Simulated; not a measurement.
# F6CrHg, PBE with spin-orbit coupling: a self-consistent calculation at fixed positions

Program: an electronic-structure code (development build), plane waves with its own PAW datasets. The cell is strained, with displaced atoms. It was generated, and needn't be a real material.

## Input

Lengths are in Å, energies in eV and positions fractional. Keys for the starting density, mixing and convergence are left out.

```yaml
crystal:
  lattice:
    - [5.011419, -0.069273, -0.042156]
    - [-2.565702, 4.393485, 0.139406]
    - [0.000905, -2.779201, 4.498862]
  atoms:
    - { symbol: F, position: [0.263284, 0.883005, 0.802559] }
    - { symbol: F, position: [0.957439, 0.168948, 0.794959] }
    - { symbol: F, position: [0.63215, 0.555811, 0.762896] }
    - { symbol: F, position: [0.814186, 0.1456, 0.20855] }
    - { symbol: F, position: [0.107936, 0.84388, 0.231272] }
    - { symbol: F, position: [0.364977, 0.409996, 0.181156] }
    - { symbol: Cr, position: [0.972211, 0.000795, 0.975222], spin: 3, spin_axis: [0.99987, -0.01382, -0.00841] }
    - { symbol: Hg, position: [0.485424, 0.980386, 0.500597] }
kpoints:
  mp_grid: { grid: [5, 5, 4], shift: [0.0, 0.0, 0.5] }
magnetization:
  noncollinear: true
  spin_orbit: true
scf:
  occupations: { method: gaussian, width: 0.2507 }
hamiltonian:
  pseudopotentials: { kind: paw_fr }
  xc: pbe
basis:
  ecutwfc: 420
```

## Result

- Free energy: -22078.8725 eV per cell, -2759.8591 eV per atom (its zero depends on the PAW datasets)
- Energy extrapolated to zero smearing: -22078.7974 eV per cell
- Valence electrons: 76
- k-points at the start of the run: 100
- Spin: spinor wavefunctions
- Total spin moment of the cell: about (0.6, 1.6, -0.9) μB

Electrons near each atom are the smooth valence density's integral over a sphere (radii in Å: F 0.96, Cr 1.40, Hg 1.40). The spheres may overlap, only waves up to 11 Å⁻¹ are summed, and the values aren't ionic charges. The spin moments are the program's own, under a smooth weight round each atom that overlaps its neighbours', so an atom can show some of a neighbour's spin and they needn't add up to the total.

| Atom | Electrons | Spin moment (x, y, z), μB |
|---|---|---|
| F 1 | 6.75 | 0.03, 0.07, -0.04 |
| F 2 | 6.90 | 0.11, 0.29, -0.17 |
| F 3 | 6.74 | 0.06, 0.17, -0.10 |
| F 4 | 6.86 | 0.10, 0.26, -0.15 |
| F 5 | 6.75 | 0.01, 0.04, -0.02 |
| F 6 | 6.74 | 0.05, 0.14, -0.08 |
| Cr 7 | 17.12 | 0.52, 1.39, -0.79 |
| Hg 8 | 18.66 | 0.00, 0.01, 0.00 |

Long-wave Fourier components of the smooth valence density, as its integral over the cell times exp(-iG·r), in electrons:

| h k l | d, Å | Re | Im |
|---|---|---|---|
| 0 0 1 | 4.572 | 4.56 | 1.95 |
| 1 -1 0 | 4.235 | 0.22 | 2.17 |
| 1 0 0 | 4.112 | -0.19 | -2.44 |
| 0 1 -1 | 4.085 | 0.12 | -4.78 |
| 0 1 0 | 3.769 | 28.3 | -0.30 |
| 1 -1 1 | 3.632 | 26.4 | 4.82 |
| 1 0 -1 | 3.617 | 27.6 | 1.77 |
| 1 -1 -1 | 2.759 | 19.7 | 0.57 |
| 1 0 1 | 2.697 | 17.5 | 0.04 |
| 0 1 -2 | 2.625 | 19.1 | -4.67 |
| 1 -2 1 | 2.541 | 7.40 | 2.83 |
| 2 -1 0 | 2.505 | 3.47 | 8.39 |
| 1 1 -1 | 2.482 | 4.02 | 4.19 |
| 0 1 1 | 2.380 | -4.15 | -2.24 |

This state isn't known to be the ground state.
